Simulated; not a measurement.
# Cu2As2O7, r2SCAN: a self-consistent calculation at fixed positions

Program: an electronic-structure code (development build), plane waves with its own PAW datasets. The cell matches entry 4505378 of the Crystallography Open Database, at 1.042 times its volume per atom.

## Input

Lengths are in Å, energies in eV and positions fractional. Keys for the starting density, mixing and convergence are left out.

```yaml
crystal:
  lattice:
    - [3.59894208, 4.19667866, 0.0]
    - [3.59894208, -4.19667866, 0.0]
    - [1.70439594, 0.0, -4.6309021]
  symmetry: { detect: false, time_reversal: true }
  atoms:
    - { symbol: Cu, position: [0.314, 0.686, 0.5], spin: 1.0 }
    - { symbol: Cu, position: [0.686, 0.314, 0.5], spin: 1.0 }
    - { symbol: As, position: [0.204, 0.204, 0.095] }
    - { symbol: As, position: [0.796, 0.796, 0.905] }
    - { symbol: O, position: [0.0, 0.0, 0.0] }
    - { symbol: O, position: [0.397, 0.397, 0.762] }
    - { symbol: O, position: [0.603, 0.603, 0.238] }
    - { symbol: O, position: [0.39, 0.06, 0.303] }
    - { symbol: O, position: [0.94, 0.61, 0.697] }
    - { symbol: O, position: [0.61, 0.94, 0.697] }
    - { symbol: O, position: [0.06, 0.39, 0.303] }
kpoints:
  mp_grid: { grid: [4, 4, 4], shift: [0.5, 0.5, 0.0] }
magnetization:
  spin_polarized: true
scf:
  occupations: { method: fermi_dirac, width: 0.0235 }
  lower_state_search: standard
hamiltonian:
  pseudopotentials: { kind: paw }
  xc: r2scan
basis:
  ecutwfc: 500
```

## Result

- Free energy: -26964.5357 eV per cell, -2451.3214 eV per atom (its zero depends on the PAW datasets)
- Energy extrapolated to zero smearing: -26964.5357 eV per cell
- Valence electrons: 110
- k-points at the start of the run: 32
- Spin: collinear
- Total spin moment of the cell: about 0.0 μB

Electrons near each atom are the smooth valence density's integral over a sphere (radii in Å: Cu 1.40, As 1.40, O 0.95). The spheres may overlap, only waves up to 11 Å⁻¹ are summed, and the values aren't ionic charges. The spin moments are the program's own, from other spheres that don't overlap.

| Atom | Electrons | Spin moment, μB |
|---|---|---|
| Cu 1 | 18.60 | 0.68 |
| Cu 2 | 18.60 | -0.68 |
| As 3 | 16.06 | 0.00 |
| As 4 | 16.06 | 0.00 |
| O 5 | 5.98 | 0.00 |
| O 6 | 5.78 | 0.00 |
| O 7 | 5.78 | 0.00 |
| O 8 | 5.69 | 0.07 |
| O 9 | 5.69 | 0.07 |
| O 10 | 5.69 | -0.07 |
| O 11 | 5.69 | -0.07 |

Long-wave Fourier components of the smooth valence density, as its integral over the cell times exp(-iG·r), in electrons:

| h k l | d, Å | Re | Im |
|---|---|---|---|
| 0 1 0 | 5.262 | -7.77 | 0.00 |
| 1 0 0 | 5.262 | -7.77 | 0.00 |
| 0 0 1 | 4.631 | -14.2 | 0.00 |
| 1 -1 0 | 4.197 | 6.20 | 0.00 |
| 0 1 1 | 4.060 | 5.92 | 0.00 |
| 1 0 1 | 4.060 | 5.92 | 0.00 |
| 1 1 0 | 3.377 | 1.78 | 0.00 |
| 1 1 1 | 3.331 | -54.5 | 0.00 |
| 1 -1 1 | 3.110 | 44.8 | 0.00 |
| 1 -1 -1 | 3.110 | 44.8 | 0.00 |
| 0 1 -1 | 3.089 | 33.4 | 0.00 |
| 1 0 -1 | 3.089 | 33.4 | 0.00 |
| 0 2 0 | 2.631 | -20.2 | 0.00 |
| 2 0 0 | 2.631 | -20.2 | 0.00 |

This state isn't known to be the ground state.
